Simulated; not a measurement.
# Tl4Ti4Sn4, r2SCAN: a self-consistent calculation at fixed positions

Program: an electronic-structure code (development build), plane waves with its own PAW datasets. The cell is a known structure type with other elements put in, at an estimated volume. It was generated, and needn't be a real material.

## Input

Lengths are in Å, energies in eV and positions fractional. Keys for the starting density, mixing and convergence are left out.

```yaml
crystal:
  lattice:
    - [-5.523019, 0.0, 0.0]
    - [2.761509, 0.0, 9.634494]
    - [2.761509, 4.952827, 0.0]
  atoms:
    - { symbol: Tl, position: [0.54823, 0.09646, 0.25] }
    - { symbol: Tl, position: [0.70177, 0.40354, 0.25] }
    - { symbol: Tl, position: [0.45177, 0.90354, 0.75] }
    - { symbol: Tl, position: [0.29823, 0.59646, 0.75] }
    - { symbol: Ti, position: [0.99921, 0.99842, 0.25] }
    - { symbol: Ti, position: [0.25079, 0.50158, 0.25] }
    - { symbol: Ti, position: [0.00079, 0.00158, 0.75] }
    - { symbol: Ti, position: [0.74921, 0.49842, 0.75] }
    - { symbol: Sn, position: [0.2952, 0.25, 0.5904] }
    - { symbol: Sn, position: [0.9548, 0.25, 0.9096] }
    - { symbol: Sn, position: [0.7048, 0.75, 0.4096] }
    - { symbol: Sn, position: [0.0452, 0.75, 0.0904] }
kpoints:
  mp_grid: { grid: [4, 2, 4], shift: [0.0, 0.0, 0.0] }
magnetization:
  spin_polarized: false
scf:
  occupations: { method: gaussian, width: 0.0625 }
  lower_state_search: "off"
hamiltonian:
  pseudopotentials: { kind: paw }
  xc: r2scan
basis:
  ecutwfc: 500
```

## Result

- Free energy: -80005.9129 eV per cell, -6667.1594 eV per atom (its zero depends on the PAW datasets)
- Energy extrapolated to zero smearing: -80005.8942 eV per cell
- Valence electrons: 156
- k-points at the start of the run: 14
- Spin: not polarised

Electrons near each atom are the smooth valence density's integral over a sphere (radii in Å: Tl 1.40, Ti 1.40, Sn 1.40). The spheres may overlap, only waves up to 11 Å⁻¹ are summed, and the values aren't ionic charges.

| Atom | Electrons |
|---|---|
| Tl 1 | 11.42 |
| Tl 2 | 11.42 |
| Tl 3 | 11.42 |
| Tl 4 | 11.42 |
| Ti 5 | 10.85 |
| Ti 6 | 10.85 |
| Ti 7 | 10.85 |
| Ti 8 | 10.85 |
| Sn 9 | 12.30 |
| Sn 10 | 12.30 |
| Sn 11 | 12.30 |
| Sn 12 | 12.30 |

Long-wave Fourier components of the smooth valence density, as its integral over the cell times exp(-iG·r), in electrons:

| h k l | d, Å | Re | Im |
|---|---|---|---|
| 0 2 0 | 4.817 | 8.46 | 0.00 |
| 1 -1 -1 | 4.679 | -9.34 | 0.00 |
| 1 0 0 | 4.679 | 9.34 | 0.00 |
| 1 0 -1 | 4.679 | 9.34 | 0.00 |
| 1 -1 0 | 4.679 | 9.34 | 0.00 |
| 0 1 1 | 4.405 | 1.60 | 0.00 |
| 0 1 -1 | 4.405 | -1.60 | 0.00 |
| 1 1 0 | 3.857 | 7.28 | 0.00 |
| 1 1 -1 | 3.857 | -7.28 | 0.00 |
| 1 -2 0 | 3.857 | 7.27 | 0.00 |
| 1 -2 -1 | 3.857 | 7.27 | 0.00 |
| 1 2 0 | 3.011 | -11.6 | 0.00 |
| 1 -3 0 | 3.011 | -11.6 | 0.00 |
| 1 -3 -1 | 3.011 | 11.6 | 0.00 |

This state isn't known to be the ground state.
